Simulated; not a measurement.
# Cs2Cr2Cl6, a composed functional: a self-consistent calculation at fixed positions

Program: an electronic-structure code (development build), plane waves with its own PAW datasets. The cell is strained, with displaced atoms. It was generated, and needn't be a real material.

## Input

Lengths are in Å, energies in eV and positions fractional. Keys for the starting density, mixing and convergence are left out.

```yaml
crystal:
  lattice:
    - [3.656949, 6.401082, 0.053331]
    - [-3.697603, 6.424554, 0.063036]
    - [-0.008325, 0.057629, 6.37458]
  atoms:
    - { symbol: Cs, position: [0.345334, 0.316345, 0.706145] }
    - { symbol: Cs, position: [0.694655, 0.637558, 0.265034] }
    - { symbol: Cr, position: [0.982578, 0.004984, 0.97153] }
    - { symbol: Cr, position: [0.030731, 0.033619, 0.494344] }
    - { symbol: Cl, position: [0.115992, 0.717137, 0.24894] }
    - { symbol: Cl, position: [0.323672, 0.835343, 0.779254] }
    - { symbol: Cl, position: [0.201172, 0.181953, 0.288933] }
    - { symbol: Cl, position: [0.893962, 0.255285, 0.770791] }
    - { symbol: Cl, position: [0.659928, 0.168096, 0.227123] }
    - { symbol: Cl, position: [0.871249, 0.831598, 0.806187] }
kpoints:
  mp_grid: { grid: [3, 3, 3], shift: [0.0, 0.0, 0.5] }
magnetization:
  spin_polarized: false
scf:
  occupations: { method: fermi_dirac }
  lower_state_search: "off"
hamiltonian:
  pseudopotentials: { kind: paw }
  xc: { exchange: { rpbe: 0.86, rpw86: 0.14 }, correlation: pbe }
total_charge: -2
basis:
  ecutwfc: 420
```

## Result

- Free energy: -24648.6890 eV per cell, -2464.8689 eV per atom (its zero depends on the PAW datasets)
- Energy extrapolated to zero smearing: -24648.5048 eV per cell
- Valence electrons: 90
- k-points at the start of the run: 14
- Spin: not polarised

Electrons near each atom are the smooth valence density's integral over a sphere (radii in Å: Cs 1.40, Cr 1.40, Cl 1.28). The spheres may overlap, only waves up to 11 Å⁻¹ are summed, and the values aren't ionic charges.

| Atom | Electrons |
|---|---|
| Cs 1 | 6.74 |
| Cs 2 | 6.73 |
| Cr 3 | 13.86 |
| Cr 4 | 13.23 |
| Cl 5 | 6.29 |
| Cl 6 | 6.29 |
| Cl 7 | 6.30 |
| Cl 8 | 6.55 |
| Cl 9 | 6.25 |
| Cl 10 | 6.40 |

Long-wave Fourier components of the smooth valence density, as its integral over the cell times exp(-iG·r), in electrons:

| h k l | d, Å | Re | Im |
|---|---|---|---|
| 1 1 0 | 6.412 | 23.9 | -1.71 |
| 0 1 0 | 6.397 | 28.2 | -4.57 |
| 0 0 1 | 6.374 | 0.78 | 1.20 |
| 1 0 0 | 6.362 | 28.3 | -2.33 |
| 1 1 1 | 4.562 | 3.78 | 11.4 |
| 0 1 1 | 4.541 | 3.15 | 9.69 |
| 1 0 1 | 4.518 | 4.13 | 10.0 |
| 0 1 -1 | 4.490 | 1.22 | 1.01 |
| 1 0 -1 | 4.488 | -1.08 | 3.84 |
| 1 1 -1 | 4.480 | 3.01 | 1.87 |
| 1 2 0 | 3.706 | 19.9 | -2.42 |
| 2 1 0 | 3.686 | 19.1 | -1.18 |
| 1 -1 0 | 3.677 | 22.3 | -1.94 |
| 1 2 1 | 3.228 | 4.85 | 7.42 |

This state isn't known to be the ground state.
